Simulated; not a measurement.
# K2O6Rb3, PBE: a self-consistent calculation at fixed positions

Program: an electronic-structure code (development build), plane waves with its own PAW datasets. The cell is a crystal's, with a point defect. It was generated, and needn't be a real material.

## Input

Lengths are in Å, energies in eV and positions fractional. Keys for the starting density, mixing and convergence are left out.

```yaml
crystal:
  lattice:
    - [5.728265, 3.98688, -0.026293]
    - [5.583878, -3.778063, 0.040673]
    - [-0.007976, 0.053714, -6.170164]
  atoms:
    - { symbol: K, position: [0.09974, 0.904464, 0.742783] }
    - { symbol: K, position: [0.911938, 0.099751, 0.252569] }
    - { symbol: O, position: [0.119936, 0.122607, 0.993792] }
    - { symbol: O, position: [0.878482, 0.869914, 0.498774] }
    - { symbol: O, position: [0.868802, 0.863338, 0.983675] }
    - { symbol: O, position: [0.122286, 0.116645, 0.496995] }
    - { symbol: O, position: [0.382419, 0.623392, 0.819796] }
    - { symbol: O, position: [0.604772, 0.386397, 0.296053] }
    - { symbol: Rb, position: [0.486482, 0.195992, 0.754144] }
    - { symbol: Rb, position: [0.800125, 0.51777, 0.753055] }
    - { symbol: Rb, position: [0.210151, 0.468086, 0.248534] }
kpoints:
  mp_grid: { grid: [3, 3, 3], shift: [0.5, 0.0, 0.5] }
magnetization:
  spin_polarized: true
scf:
  occupations: { method: fermi_dirac }
hamiltonian:
  pseudopotentials: { kind: paw }
  xc: pbe
total_charge: 1
basis:
  ecutwfc: 420
```

## Result

- Free energy: -16269.3401 eV per cell, -1479.0309 eV per atom (its zero depends on the PAW datasets)
- Energy extrapolated to zero smearing: -16269.1745 eV per cell
- Valence electrons: 80
- k-points at the start of the run: 14
- Spin: collinear
- Total spin moment of the cell: about 8.0 μB

Electrons near each atom are the smooth valence density's integral over a sphere (radii in Å: K 1.40, O 0.95, Rb 1.40). The spheres may overlap, only waves up to 11 Å⁻¹ are summed, and the values aren't ionic charges. The spin moments are the program's own, from other spheres that don't overlap.

| Atom | Electrons | Spin moment, μB |
|---|---|---|
| K 1 | 8.29 | 0.14 |
| K 2 | 8.22 | 0.12 |
| O 3 | 5.33 | 1.10 |
| O 4 | 5.29 | 1.20 |
| O 5 | 5.27 | 1.22 |
| O 6 | 5.34 | 1.09 |
| O 7 | 5.27 | 1.16 |
| O 8 | 5.25 | 1.21 |
| Rb 9 | 7.44 | 0.01 |
| Rb 10 | 7.44 | 0.01 |
| Rb 11 | 7.45 | 0.01 |

Long-wave Fourier components of the smooth valence density, as its integral over the cell times exp(-iG·r), in electrons:

| h k l | d, Å | Re | Im |
|---|---|---|---|
| 1 0 0 | 6.512 | 17.1 | -1.33 |
| 0 1 0 | 6.290 | 8.19 | -6.59 |
| 0 0 1 | 6.170 | 0.70 | 7.43 |
| 1 1 0 | 5.653 | 17.1 | 5.48 |
| 1 0 1 | 4.508 | 1.17 | -7.12 |
| 1 0 -1 | 4.450 | -3.40 | 2.92 |
| 0 1 -1 | 4.440 | 9.57 | -0.47 |
| 0 1 1 | 4.370 | -12.0 | 5.08 |
| 1 1 -1 | 4.174 | -5.37 | 2.43 |
| 1 1 1 | 4.162 | 4.46 | -2.66 |
| 1 -1 0 | 3.880 | 23.1 | -5.69 |
| 2 1 0 | 3.441 | -1.66 | -6.60 |
| 1 2 0 | 3.342 | -2.25 | 1.74 |
| 1 -1 1 | 3.311 | 15.0 | 1.48 |

This state isn't known to be the ground state.
